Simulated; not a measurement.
# Ba4Yb2Re2O12, PBE +U: a self-consistent calculation at fixed positions

Program: an electronic-structure code (development build), plane waves with its own PAW datasets. The cell is disordered. It was generated, and needn't be a real material. It carries a charge of +1 e.

## Input

Lengths are in Å, energies in eV and positions fractional. Keys for the starting density, mixing and convergence are left out.

```yaml
crystal:
  lattice:
    - [6.083679, -0.220821, 0.081768]
    - [0.745421, 6.705912, 0.616053]
    - [1.289155, -0.994217, 7.557215]
  atoms:
    - { symbol: Ba, position: [0.750928, 0.087732, 0.570366] }
    - { symbol: Ba, position: [0.782512, 0.031171, 0.121017] }
    - { symbol: Ba, position: [0.302656, 0.909574, 0.410628] }
    - { symbol: Ba, position: [0.336661, 0.97449, 0.91407] }
    - { symbol: Yb, position: [0.056868, 0.442158, 0.399573], spin: 1.0 }
    - { symbol: Yb, position: [0.560597, 0.484021, 0.237496], spin: -1.0 }
    - { symbol: Re, position: [0.234486, 0.347643, 0.715087], spin: 2.0 }
    - { symbol: Re, position: [0.99563, 0.673041, 0.877225], spin: -2.0 }
    - { symbol: O, position: [0.25016, 0.491428, 0.067782] }
    - { symbol: O, position: [0.380492, 0.567485, 0.535303] }
    - { symbol: O, position: [0.8449, 0.631082, 0.647632] }
    - { symbol: O, position: [0.267571, 0.192779, 0.1977] }
    - { symbol: O, position: [0.958745, 0.168216, 0.82132] }
    - { symbol: O, position: [0.601812, 0.526335, 0.679044] }
    - { symbol: O, position: [0.999463, 0.362129, 0.969317] }
    - { symbol: O, position: [0.347586, 0.643306, 0.745857] }
    - { symbol: O, position: [0.006834, 0.759297, 0.258781] }
    - { symbol: O, position: [0.569285, 0.280593, 0.858505] }
    - { symbol: O, position: [0.636183, 0.684531, 0.983662] }
    - { symbol: O, position: [0.940119, 0.562094, 0.140821] }
kpoints:
  mp_grid: { grid: [3, 3, 3], shift: [0.0, 0.5, 0.0] }
magnetization:
  spin_polarized: true
scf:
  occupations: { method: fermi_dirac }
hamiltonian:
  pseudopotentials: { kind: paw }
  xc: pbe
  hubbard:
    projectors: all-electron-ortho-atomic
    sites: [{ species: Yb, l: f, u_eff: 5.12 }]
total_charge: 1
basis:
  ecutwfc: 420
```

## Result

- Free energy: -79920.7017 eV per cell, -3996.0351 eV per atom (its zero depends on the PAW datasets)
- Energy extrapolated to zero smearing: -79920.5066 eV per cell
- Valence electrons: 189
- k-points at the start of the run: 14
- Spin: collinear
- Total spin moment of the cell: about -2.5 μB

Electrons near each atom are the smooth valence density's integral over a sphere (radii in Å: Ba 1.40, Yb 1.40, Re 1.40, O 0.95). The spheres may overlap, only waves up to 11 Å⁻¹ are summed, and the values aren't ionic charges. The spin moments are the program's own, from other spheres that don't overlap.

| Atom | Electrons | Spin moment, μB |
|---|---|---|
| Ba 1 | 7.43 | 0.00 |
| Ba 2 | 7.46 | 0.00 |
| Ba 3 | 7.46 | 0.00 |
| Ba 4 | 7.52 | 0.00 |
| Yb 5 | 22.22 | -0.02 |
| Yb 6 | 22.14 | -0.04 |
| Re 7 | 13.41 | -0.34 |
| Re 8 | 13.42 | 0.59 |
| O 9 | 5.34 | -0.90 |
| O 10 | 5.61 | -0.26 |
| O 11 | 5.50 | 0.01 |
| O 12 | 5.52 | -0.11 |
| O 13 | 5.51 | -0.04 |
| O 14 | 5.39 | -0.34 |
| O 15 | 5.49 | -0.08 |
| O 16 | 5.59 | -0.28 |
| O 17 | 5.53 | -0.06 |
| O 18 | 5.41 | -0.21 |
| O 19 | 5.51 | 0.00 |
| O 20 | 5.53 | -0.28 |

Long-wave Fourier components of the smooth valence density, as the integral over the cell of the density times exp(-iG·r), in electrons:

| h k l | d, Å | Re | Im |
|---|---|---|---|
| 0 0 1 | 7.593 | 5.59 | -4.99 |
| 0 1 0 | 6.752 | -58.1 | -4.98 |
| 1 0 0 | 5.964 | 13.1 | -12.5 |
| 1 0 1 | 5.184 | 3.16 | 11.8 |
| 0 1 -1 | 5.135 | 9.04 | -6.99 |
| 0 1 1 | 4.961 | 8.65 | 17.1 |
| 1 1 0 | 4.660 | -12.0 | 7.51 |
| 1 0 -1 | 4.316 | -5.87 | 6.02 |
| 1 -1 0 | 4.302 | 4.86 | 5.23 |
| 1 1 1 | 4.207 | -3.86 | -1.73 |
| 1 -1 1 | 4.023 | -1.23 | -17.0 |
| 0 0 2 | 3.797 | -19.7 | 10.4 |
| 1 1 -1 | 3.772 | 6.03 | 4.11 |
| 1 -1 -1 | 3.514 | 15.2 | -10.5 |

This state isn't known to be the ground state.
